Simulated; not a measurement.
# W2Mn2S8, PBEsol +U: a self-consistent calculation at fixed positions

Program: an electronic-structure code (development build), plane waves with its own PAW datasets. The cell is a known structure type with other elements put in, at an estimated volume. It was generated, and needn't be a real material.

## Input

Lengths are in Å, energies in eV and positions fractional. Keys for the starting density, mixing and convergence are left out.

```yaml
crystal:
  lattice:
    - [5.81127678, 0.0, 0.0]
    - [0.0, 6.77121363, 0.0]
    - [-0.15535575, 0.0, 5.85844737]
  atoms:
    - { symbol: W, position: [0.0, 0.17847, 0.25], spin: 1.0 }
    - { symbol: W, position: [0.0, 0.82153, 0.75], spin: 1.0 }
    - { symbol: Mn, position: [0.5, 0.3027, 0.75], spin: -4.5 }
    - { symbol: Mn, position: [0.5, 0.6973, 0.25], spin: 4.5 }
    - { symbol: S, position: [0.242, 0.372, 0.384] }
    - { symbol: S, position: [0.758, 0.372, 0.116] }
    - { symbol: S, position: [0.758, 0.628, 0.616] }
    - { symbol: S, position: [0.242, 0.628, 0.884] }
    - { symbol: S, position: [0.202, 0.096, 0.951] }
    - { symbol: S, position: [0.798, 0.096, 0.549] }
    - { symbol: S, position: [0.798, 0.904, 0.049] }
    - { symbol: S, position: [0.202, 0.904, 0.451] }
kpoints:
  mp_grid: { grid: [3, 3, 3], shift: [0.5, 0.5, 0.5] }
magnetization:
  spin_polarized: true
scf:
  occupations: { method: cold, width: 0.1045 }
hamiltonian:
  pseudopotentials: { kind: paw }
  xc: pbesol
  hubbard:
    projectors: all-electron-ortho-atomic
    sites:
      - { species: Mn, l: d, u_eff: 3.95 }
      - { species: W, l: d, u_eff: 1.49 }
basis:
  ecutwfc: 420
```

## Result

- Free energy: -35325.6982 eV per cell, -2943.8082 eV per atom (its zero depends on the PAW datasets)
- Energy extrapolated to zero smearing: -35325.6982 eV per cell
- Valence electrons: 106
- k-points at the start of the run: 10
- Spin: collinear
- Total spin moment of the cell: about 0.0 μB

Electrons near each atom are the smooth valence density's integral over a sphere (radii in Å: W 1.40, Mn 1.40, S 1.32). The spheres may overlap, only waves up to 11 Å⁻¹ are summed, and the values aren't ionic charges. The spin moments are the program's own, from other spheres that don't overlap.

| Atom | Electrons | Spin moment, μB |
|---|---|---|
| W 1 | 13.45 | -0.02 |
| W 2 | 13.45 | 0.02 |
| Mn 3 | 13.80 | -4.40 |
| Mn 4 | 13.80 | 4.40 |
| S 5 | 5.63 | 0.00 |
| S 6 | 5.63 | 0.00 |
| S 7 | 5.63 | 0.00 |
| S 8 | 5.63 | 0.00 |
| S 9 | 5.61 | 0.01 |
| S 10 | 5.61 | 0.01 |
| S 11 | 5.61 | -0.01 |
| S 12 | 5.61 | -0.01 |

Long-wave Fourier components of the smooth valence density, as its integral over the cell times exp(-iG·r), in electrons:

| h k l | d, Å | Re | Im |
|---|---|---|---|
| 0 1 0 | 6.771 | 4.33 | 0.00 |
| 1 0 0 | 5.809 | 3.33 | 0.00 |
| 0 1 1 | 4.430 | -0.13 | 0.00 |
| 0 1 -1 | 4.430 | 0.13 | 0.00 |
| 1 1 0 | 4.409 | 20.0 | 0.00 |
| 1 -1 0 | 4.409 | 20.0 | 0.00 |
| 1 1 -1 | 3.557 | 36.5 | 0.00 |
| 1 -1 -1 | 3.557 | -36.5 | 0.00 |
| 1 1 1 | 3.489 | -35.6 | 0.00 |
| 1 -1 1 | 3.489 | 35.6 | 0.00 |
| 0 2 0 | 3.386 | -23.8 | 0.00 |
| 0 2 1 | 2.931 | -14.0 | 0.00 |
| 0 2 -1 | 2.931 | 14.0 | 0.00 |
| 0 0 2 | 2.929 | -25.0 | 0.00 |

This state isn't known to be the ground state.
